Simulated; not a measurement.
# B8Os6Sc2, RPBE: a self-consistent calculation at fixed positions

Program: an electronic-structure code (development build), plane waves with its own PAW datasets. The cell is a slab in vacuum. It was generated, and needn't be a real material.

## Input

Lengths are in Å, energies in eV and positions fractional. Keys for the starting density, mixing and convergence are left out.

```yaml
crystal:
  lattice:
    - [3.046027, 0.0, 0.0]
    - [0.236822, -10.156568, 0.0]
    - [0.0, 0.0, 14.31723]
  atoms:
    - { symbol: B, position: [0.615306, 0.767467, 0.023977] }
    - { symbol: B, position: [0.708948, 0.23145, 0.267816] }
    - { symbol: Os, position: [0.608283, 0.391578, 0.405683] }
    - { symbol: Os, position: [0.168384, 0.881315, 0.322056] }
    - { symbol: Os, position: [0.189738, 0.592014, 0.308119] }
    - { symbol: Os, position: [0.586358, 0.108013, 0.392315] }
    - { symbol: B, position: [0.704951, 0.73484, 0.250356] }
    - { symbol: B, position: [0.731859, 0.252558, 0.034646] }
    - { symbol: Sc, position: [0.673676, 0.004622, 0.148408] }
    - { symbol: Sc, position: [0.643082, 0.502244, 0.136673] }
    - { symbol: B, position: [0.160049, 0.902911, 0.010353] }
    - { symbol: B, position: [0.135077, 0.372391, 0.258502] }
    - { symbol: B, position: [0.155391, 0.099175, 0.282122] }
    - { symbol: B, position: [0.154937, 0.600901, 0.018928] }
    - { symbol: Os, position: [0.164957, 0.749895, 0.135527] }
    - { symbol: Os, position: [0.120317, 0.251209, 0.157847] }
kpoints:
  mp_grid: { grid: [6, 2, 1], shift: [0.0, 0.5, 0.0] }
magnetization:
  spin_polarized: false
scf:
  occupations: { method: fermi_dirac }
  lower_state_search: "off"
hamiltonian:
  pseudopotentials: { kind: paw }
  xc: rpbe
basis:
  ecutwfc: 420
```

## Result

- Free energy: -73908.8903 eV per cell, -4619.3056 eV per atom (its zero depends on the PAW datasets)
- Energy extrapolated to zero smearing: -73908.6814 eV per cell
- Valence electrons: 142
- k-points at the start of the run: 6
- Spin: not polarised

Electrons near each atom are the smooth valence density's integral over a sphere (radii in Å: B 1.15, Os 1.40, Sc 1.40). The spheres may overlap, only waves up to 11 Å⁻¹ are summed, and the values aren't ionic charges.

| Atom | Electrons |
|---|---|
| B 1 | 2.75 |
| B 2 | 3.13 |
| Os 3 | 14.36 |
| Os 4 | 14.59 |
| Os 5 | 14.71 |
| Os 6 | 14.73 |
| B 7 | 3.02 |
| B 8 | 2.31 |
| Sc 9 | 9.55 |
| Sc 10 | 9.65 |
| B 11 | 2.37 |
| B 12 | 3.08 |
| B 13 | 3.09 |
| B 14 | 2.39 |
| Os 15 | 15.16 |
| Os 16 | 15.42 |

Long-wave Fourier components of the smooth valence density, as its integral over the cell times exp(-iG·r), in electrons:

| h k l | d, Å | Re | Im |
|---|---|---|---|
| 0 0 1 | 14.317 | 5.06 | -101 |
| 0 1 0 | 10.157 | -1.02 | -0.99 |
| 0 1 1 | 8.284 | 0.35 | 13.4 |
| 0 1 -1 | 8.284 | -1.36 | 12.6 |
| 0 0 2 | 7.159 | -23.3 | 1.04 |
| 0 1 2 | 5.851 | 5.91 | -4.72 |
| 0 1 -2 | 5.851 | -7.05 | -8.80 |
| 0 2 0 | 5.078 | -3.43 | 0.19 |
| 0 2 1 | 4.786 | -15.0 | 0.71 |
| 0 2 -1 | 4.786 | -12.0 | -3.72 |
| 0 0 3 | 4.772 | 3.71 | -26.7 |
| 0 1 3 | 4.319 | -9.23 | 11.4 |
| 0 1 -3 | 4.319 | 14.0 | 11.7 |
| 0 2 2 | 4.142 | -0.39 | 20.2 |

This state isn't known to be the ground state.
